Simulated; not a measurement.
# SrRhF6, PBE: a self-consistent calculation at fixed positions

Program: an electronic-structure code (development build), plane waves with its own PAW datasets. The cell is a known structure type with other elements put in, then strained and with its atoms displaced. It was generated, and needn't be a real material.

## Input

Lengths are in Å, energies in eV and positions fractional. Keys for the starting density, mixing and convergence are left out.

```yaml
crystal:
  lattice:
    - [3.547757, 2.050658, 2.220944]
    - [-3.542996, 2.045368, 2.218223]
    - [-0.002201, -4.094407, 2.218094]
  atoms:
    - { symbol: Sr, position: [0.508473, 0.526381, 0.50315] }
    - { symbol: Rh, position: [0.983935, 0.002717, 0.023453] }
    - { symbol: F, position: [0.290832, 0.903269, 0.224459] }
    - { symbol: F, position: [0.297701, 0.275531, 0.921018] }
    - { symbol: F, position: [0.933883, 0.21739, 0.296833] }
    - { symbol: F, position: [0.730243, 0.119885, 0.66824] }
    - { symbol: F, position: [0.100311, 0.725237, 0.731148] }
    - { symbol: F, position: [0.671628, 0.7262, 0.046783] }
kpoints:
  mp_grid: { grid: [4, 4, 4], shift: [0.0, 0.0, 0.5] }
magnetization:
  spin_polarized: false
scf:
  occupations: { method: fermi_dirac }
  lower_state_search: "off"
hamiltonian:
  pseudopotentials: { kind: paw }
  xc: pbe
basis:
  ecutwfc: 420
```

## Result

- Free energy: -14795.7882 eV per cell, -1849.4735 eV per atom (its zero depends on the PAW datasets)
- Energy extrapolated to zero smearing: -14795.6857 eV per cell
- Valence electrons: 69
- k-points at the start of the run: 32
- Spin: not polarised

Electrons near each atom are the smooth valence density's integral over a sphere (radii in Å: Sr 1.40, Rh 1.40, F 0.96). The spheres may overlap, only waves up to 11 Å⁻¹ are summed, and the values aren't ionic charges.

| Atom | Electrons |
|---|---|
| Sr 1 | 7.98 |
| Rh 2 | 18.72 |
| F 3 | 6.83 |
| F 4 | 6.72 |
| F 5 | 7.09 |
| F 6 | 6.70 |
| F 7 | 6.75 |
| F 8 | 6.80 |

Long-wave Fourier components of the smooth valence density, as its integral over the cell times exp(-iG·r), in electrons:

| h k l | d, Å | Re | Im |
|---|---|---|---|
| 1 0 0 | 4.518 | 10.2 | 0.15 |
| 0 0 1 | 4.513 | 13.4 | -0.91 |
| 0 1 0 | 4.511 | 14.9 | 0.27 |
| 1 0 -1 | 3.548 | 11.5 | -1.83 |
| 1 -1 0 | 3.545 | 14.1 | 4.62 |
| 0 1 -1 | 3.544 | 13.7 | 7.88 |
| 1 1 0 | 2.927 | 16.0 | -1.17 |
| 1 0 1 | 2.926 | 8.28 | -4.10 |
| 0 1 1 | 2.926 | 11.5 | -1.90 |
| 1 1 -1 | 2.789 | 14.1 | 0.61 |
| 1 -1 -1 | 2.789 | 13.6 | 1.09 |
| 1 -1 1 | 2.787 | 20.1 | -4.09 |
| 2 0 0 | 2.259 | 0.75 | 0.18 |
| 0 0 2 | 2.257 | 2.08 | -5.03 |

This state isn't known to be the ground state.
